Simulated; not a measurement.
# Ba2S2Zn2O2, r2SCAN: a self-consistent calculation at fixed positions

Program: an electronic-structure code (development build), plane waves with its own PAW datasets. The cell is a crystal's, with a point defect. It was generated, and needn't be a real material.

## Input

Lengths are in Å, energies in eV and positions fractional. Keys for the starting density, mixing and convergence are left out.

```yaml
crystal:
  lattice:
    - [3.99252, 0.001888, -0.002761]
    - [1.993197, -6.478765, 0.00252]
    - [0.004264, 0.003713, -6.162166]
  atoms:
    - { symbol: Ba, position: [0.329946, 0.244947, 0.764624] }
    - { symbol: Ba, position: [0.597581, 0.761936, 0.238157] }
    - { symbol: S, position: [0.13371, 0.784772, 0.705826] }
    - { symbol: Zn, position: [0.894857, 0.189264, 0.266113] }
    - { symbol: Zn, position: [0.679095, 0.648866, 0.717875] }
    - { symbol: S, position: [0.27862, 0.387436, 0.214022] }
    - { symbol: O, position: [0.995664, 0.993629, 0.027458] }
    - { symbol: O, position: [0.0011, 0.967256, 0.505183] }
kpoints:
  mp_grid: { grid: [5, 3, 3], shift: [0.5, 0.0, 0.5] }
magnetization:
  spin_polarized: false
scf:
  occupations: { method: fermi_dirac, width: 0.1164 }
  lower_state_search: "off"
hamiltonian:
  pseudopotentials: { kind: paw }
  xc: r2scan
basis:
  ecutwfc: 500
```

## Result

- Free energy: -21533.4856 eV per cell, -2691.6857 eV per atom (its zero depends on the PAW datasets)
- Energy extrapolated to zero smearing: -21533.4643 eV per cell
- Valence electrons: 68
- k-points at the start of the run: 23
- Spin: not polarised

Electrons near each atom are the smooth valence density's integral over a sphere (radii in Å: Ba 1.40, S 1.32, Zn 1.40, O 0.95). The spheres may overlap, only waves up to 11 Å⁻¹ are summed, and the values aren't ionic charges.

| Atom | Electrons |
|---|---|
| Ba 1 | 7.37 |
| Ba 2 | 7.37 |
| S 3 | 5.85 |
| Zn 4 | 11.55 |
| Zn 5 | 11.66 |
| S 6 | 5.42 |
| O 7 | 5.61 |
| O 8 | 5.74 |

Long-wave Fourier components of the smooth valence density, as the integral over the cell of the density times exp(-iG·r), in electrons:

| h k l | d, Å | Re | Im |
|---|---|---|---|
| 0 1 0 | 6.480 | 6.78 | 1.60 |
| 0 0 1 | 6.162 | -2.14 | -1.12 |
| 0 1 -1 | 4.468 | 12.1 | 3.29 |
| 0 1 1 | 4.463 | -11.8 | -10.0 |
| 1 0 0 | 3.817 | 8.89 | 6.57 |
| 1 1 0 | 3.814 | 7.57 | -8.38 |
| 1 0 1 | 3.247 | 1.44 | -9.76 |
| 1 1 1 | 3.245 | -1.59 | -7.79 |
| 1 0 -1 | 3.242 | -3.28 | 5.48 |
| 1 1 -1 | 3.242 | -1.11 | 10.8 |
| 0 2 0 | 3.240 | -9.57 | -7.73 |
| 0 0 2 | 3.081 | -19.1 | -5.95 |
| 1 -1 0 | 2.933 | 19.7 | 6.18 |
| 1 2 0 | 2.931 | 21.0 | -2.47 |

This state isn't known to be the ground state.
